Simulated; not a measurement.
# BiCl3Cs, a composed functional: a self-consistent calculation at fixed positions

Program: an electronic-structure code (development build), plane waves with its own PAW datasets. The cell is a known structure type with other elements put in, at an estimated volume. It was generated, and needn't be a real material.

## Input

Lengths are in Å, energies in eV and positions fractional. Keys for the starting density, mixing and convergence are left out.

```yaml
crystal:
  lattice:
    - [5.542235, 0.0, 0.0]
    - [0.0, 5.542235, 0.0]
    - [0.0, 0.0, 5.542235]
  atoms:
    - { symbol: Bi, position: [0.5, 0.5, 0.5] }
    - { symbol: Cl, position: [0.0, 0.5, 0.5] }
    - { symbol: Cl, position: [0.5, 0.0, 0.5] }
    - { symbol: Cl, position: [0.5, 0.5, 0.0] }
    - { symbol: Cs, position: [0.0, 0.0, 0.0] }
kpoints:
  mp_grid: { grid: [3, 3, 3], shift: [0.5, 0.5, 0.5] }
magnetization:
  spin_polarized: false
scf:
  occupations: { method: fermi_dirac }
  lower_state_search: "off"
hamiltonian:
  pseudopotentials: { kind: paw }
  xc: { exchange: { rpw86: 0.2, slater: 0.8 }, correlation: pbesol }
basis:
  ecutwfc: 420
```

## Result

- Free energy: -20746.0159 eV per cell, -4149.2032 eV per atom (its zero depends on the PAW datasets)
- Energy extrapolated to zero smearing: -20745.9818 eV per cell
- Valence electrons: 45
- k-points at the start of the run: 4
- Spin: not polarised

Electrons near each atom are the smooth valence density's integral over a sphere (radii in Å: Bi 1.40, Cl 1.28, Cs 1.40). The spheres may overlap, only waves up to 11 Å⁻¹ are summed, and the values aren't ionic charges.

| Atom | Electrons |
|---|---|
| Bi 1 | 12.69 |
| Cl 2 | 6.14 |
| Cl 3 | 6.14 |
| Cl 4 | 6.14 |
| Cs 5 | 6.64 |

Long-wave Fourier components of the smooth valence density, as its integral over the cell times exp(-iG·r), in electrons:

| h k l | d, Å | Re | Im |
|---|---|---|---|
| 0 0 1 | 5.542 | -11.5 | 0.00 |
| 0 1 0 | 5.542 | -11.5 | 0.00 |
| 1 0 0 | 5.542 | -11.5 | 0.00 |
| 0 1 1 | 3.919 | 9.68 | 0.00 |
| 0 1 -1 | 3.919 | 9.68 | 0.00 |
| 1 0 1 | 3.919 | 9.68 | 0.00 |
| 1 0 -1 | 3.919 | 9.68 | 0.00 |
| 1 1 0 | 3.919 | 9.68 | 0.00 |
| 1 -1 0 | 3.919 | 9.68 | 0.00 |
| 1 1 1 | 3.200 | 6.39 | 0.00 |
| 1 1 -1 | 3.200 | 6.39 | 0.00 |
| 1 -1 1 | 3.200 | 6.39 | 0.00 |
| 1 -1 -1 | 3.200 | 6.39 | 0.00 |
| 0 0 2 | 2.771 | 18.9 | 0.00 |

This state isn't known to be the ground state.
